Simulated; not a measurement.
# In4S8Mn2, r2SCAN: a self-consistent calculation at fixed positions

Program: an electronic-structure code (development build), plane waves with its own PAW datasets. The cell is strained, with displaced atoms. It was generated, and needn't be a real material.

## Input

Lengths are in Å, energies in eV and positions fractional. Keys for the starting density, mixing and convergence are left out.

```yaml
crystal:
  lattice:
    - [0.089262, 5.439342, 5.468242]
    - [5.408663, 0.072286, 5.485219]
    - [5.416599, 5.464255, 0.06435]
  atoms:
    - { symbol: In, position: [0.63412, 0.631832, 0.618056] }
    - { symbol: In, position: [0.124439, 0.627907, 0.613112] }
    - { symbol: In, position: [0.605017, 0.63269, 0.131926] }
    - { symbol: In, position: [0.629018, 0.10867, 0.640639] }
    - { symbol: S, position: [0.383789, 0.386589, 0.361739] }
    - { symbol: S, position: [0.370176, 0.914192, 0.835917] }
    - { symbol: S, position: [0.360098, 0.406181, 0.855794] }
    - { symbol: S, position: [0.889066, 0.388128, 0.867392] }
    - { symbol: S, position: [0.89209, 0.367097, 0.374351] }
    - { symbol: S, position: [0.886497, 0.880524, 0.85279] }
    - { symbol: S, position: [0.383151, 0.844358, 0.395655] }
    - { symbol: S, position: [0.858439, 0.885716, 0.375661] }
    - { symbol: Mn, position: [0.003429, 0.980899, 0.021909] }
    - { symbol: Mn, position: [0.272429, 0.253782, 0.253819] }
kpoints:
  mp_grid: { grid: [3, 3, 3], shift: [0.5, 0.0, 0.0] }
magnetization:
  spin_polarized: false
scf:
  occupations: { method: fermi_dirac }
  lower_state_search: "off"
hamiltonian:
  pseudopotentials: { kind: paw }
  xc: r2scan
basis:
  ecutwfc: 500
```

## Result

- Free energy: -37505.9649 eV per cell, -2678.9975 eV per atom (its zero depends on the PAW datasets)
- Energy extrapolated to zero smearing: -37505.8026 eV per cell
- Valence electrons: 130
- k-points at the start of the run: 14
- Spin: not polarised

Electrons near each atom are the smooth valence density's integral over a sphere (radii in Å: In 1.40, S 1.32, Mn 1.40). The spheres may overlap, only waves up to 11 Å⁻¹ are summed, and the values aren't ionic charges.

| Atom | Electrons |
|---|---|
| In 1 | 11.33 |
| In 2 | 11.39 |
| In 3 | 11.29 |
| In 4 | 11.36 |
| S 5 | 5.41 |
| S 6 | 5.37 |
| S 7 | 5.29 |
| S 8 | 5.27 |
| S 9 | 5.27 |
| S 10 | 5.31 |
| S 11 | 5.36 |
| S 12 | 5.43 |
| Mn 13 | 14.32 |
| Mn 14 | 14.24 |

Long-wave Fourier components of the smooth valence density, as the integral over the cell of the density times exp(-iG·r), in electrons:

| h k l | d, Å | Re | Im |
|---|---|---|---|
| 1 1 1 | 6.333 | 0.90 | -4.27 |
| 0 0 1 | 6.234 | -5.23 | 1.77 |
| 0 1 0 | 6.221 | -1.59 | 5.80 |
| 1 0 0 | 6.194 | -3.58 | 0.96 |
| 1 1 0 | 5.444 | -0.79 | 3.58 |
| 1 0 1 | 5.415 | -0.27 | 0.30 |
| 0 1 1 | 5.367 | 0.20 | 0.41 |
| 2 1 1 | 3.856 | 22.5 | -2.14 |
| 1 2 1 | 3.851 | 23.1 | -2.30 |
| 1 1 2 | 3.846 | 22.6 | -5.49 |
| 0 1 -1 | 3.823 | 22.8 | -2.46 |
| 1 0 -1 | 3.794 | 23.0 | -1.67 |
| 1 -1 0 | 3.778 | 22.9 | 1.47 |
| 2 2 1 | 3.304 | 16.5 | -20.7 |

This state isn't known to be the ground state. Spin polarisation was switched off, and a magnetic state may lie much lower.
